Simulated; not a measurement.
# Sr4Cd2As4Sb, a composed functional: a self-consistent calculation at fixed positions

Program: an electronic-structure code (development build), plane waves with its own PAW datasets. The cell is a crystal's, with a point defect. It was generated, and needn't be a real material.

## Input

Lengths are in Å, energies in eV and positions fractional. Keys for the starting density, mixing and convergence are left out.

```yaml
crystal:
  lattice:
    - [4.723305, 0.154277, 0.087803]
    - [2.06836, -8.812777, 0.071438]
    - [-0.149867, 0.024723, -8.054444]
  atoms:
    - { symbol: Sr, position: [0.329794, 0.399543, 0.392268] }
    - { symbol: Sr, position: [0.69925, 0.572132, 0.898303] }
    - { symbol: Sr, position: [0.45396, 0.094311, 0.726212] }
    - { symbol: Sr, position: [0.549729, 0.90831, 0.246453] }
    - { symbol: Cd, position: [0.097853, 0.794355, 0.583895] }
    - { symbol: Cd, position: [0.906178, 0.18414, 0.102765] }
    - { symbol: As, position: [0.024646, 0.878113, 0.947405] }
    - { symbol: As, position: [0.944418, 0.123341, 0.459881] }
    - { symbol: As, position: [0.298296, 0.349358, 0.989046] }
    - { symbol: As, position: [0.67617, 0.645508, 0.487212] }
    - { symbol: Sb, position: [0.088549, 0.703142, 0.105059] }
kpoints:
  mp_grid: { grid: [4, 2, 3], shift: [0.0, 0.0, 0.5] }
magnetization:
  spin_polarized: false
scf:
  occupations: { method: fermi_dirac }
  lower_state_search: "off"
hamiltonian:
  pseudopotentials: { kind: paw }
  xc: { exchange: r2scan, correlation: pbe }
basis:
  ecutwfc: 500
```

## Result

- Free energy: -56715.3856 eV per cell, -5155.9441 eV per atom (its zero depends on the PAW datasets)
- Energy extrapolated to zero smearing: -56715.3419 eV per cell
- Valence electrons: 155
- k-points at the start of the run: 14
- Spin: not polarised

Electrons near each atom are the smooth valence density's integral over a sphere (radii in Å: Sr 1.40, Cd 1.40, As 1.40, Sb 1.40). The spheres may overlap, only waves up to 11 Å⁻¹ are summed, and the values aren't ionic charges.

| Atom | Electrons |
|---|---|
| Sr 1 | 7.95 |
| Sr 2 | 8.06 |
| Sr 3 | 7.98 |
| Sr 4 | 8.05 |
| Cd 5 | 18.61 |
| Cd 6 | 18.61 |
| As 7 | 14.69 |
| As 8 | 14.01 |
| As 9 | 14.03 |
| As 10 | 14.04 |
| Sb 11 | 13.84 |

Long-wave Fourier components of the smooth valence density, as its integral over the cell times exp(-iG·r), in electrons:

| h k l | d, Å | Re | Im |
|---|---|---|---|
| 0 1 0 | 8.875 | 11.8 | 12.4 |
| 0 0 1 | 8.050 | 8.41 | -9.84 |
| 0 1 -1 | 5.987 | 8.05 | -15.7 |
| 0 1 1 | 5.939 | -13.8 | -13.8 |
| 1 0 0 | 4.631 | 33.9 | -4.15 |
| 1 1 0 | 4.483 | 23.8 | 13.5 |
| 0 2 0 | 4.438 | -29.7 | -9.31 |
| 1 0 -1 | 4.076 | 3.88 | -3.24 |
| 0 0 2 | 4.025 | 49.4 | -13.1 |
| 1 1 -1 | 3.981 | 4.06 | 17.8 |
| 1 0 1 | 3.955 | 16.3 | -13.4 |
| 0 2 -1 | 3.900 | 2.68 | 10.5 |
| 0 2 1 | 3.873 | -9.18 | 22.9 |
| 1 1 1 | 3.855 | -4.96 | 11.6 |

This state isn't known to be the ground state.
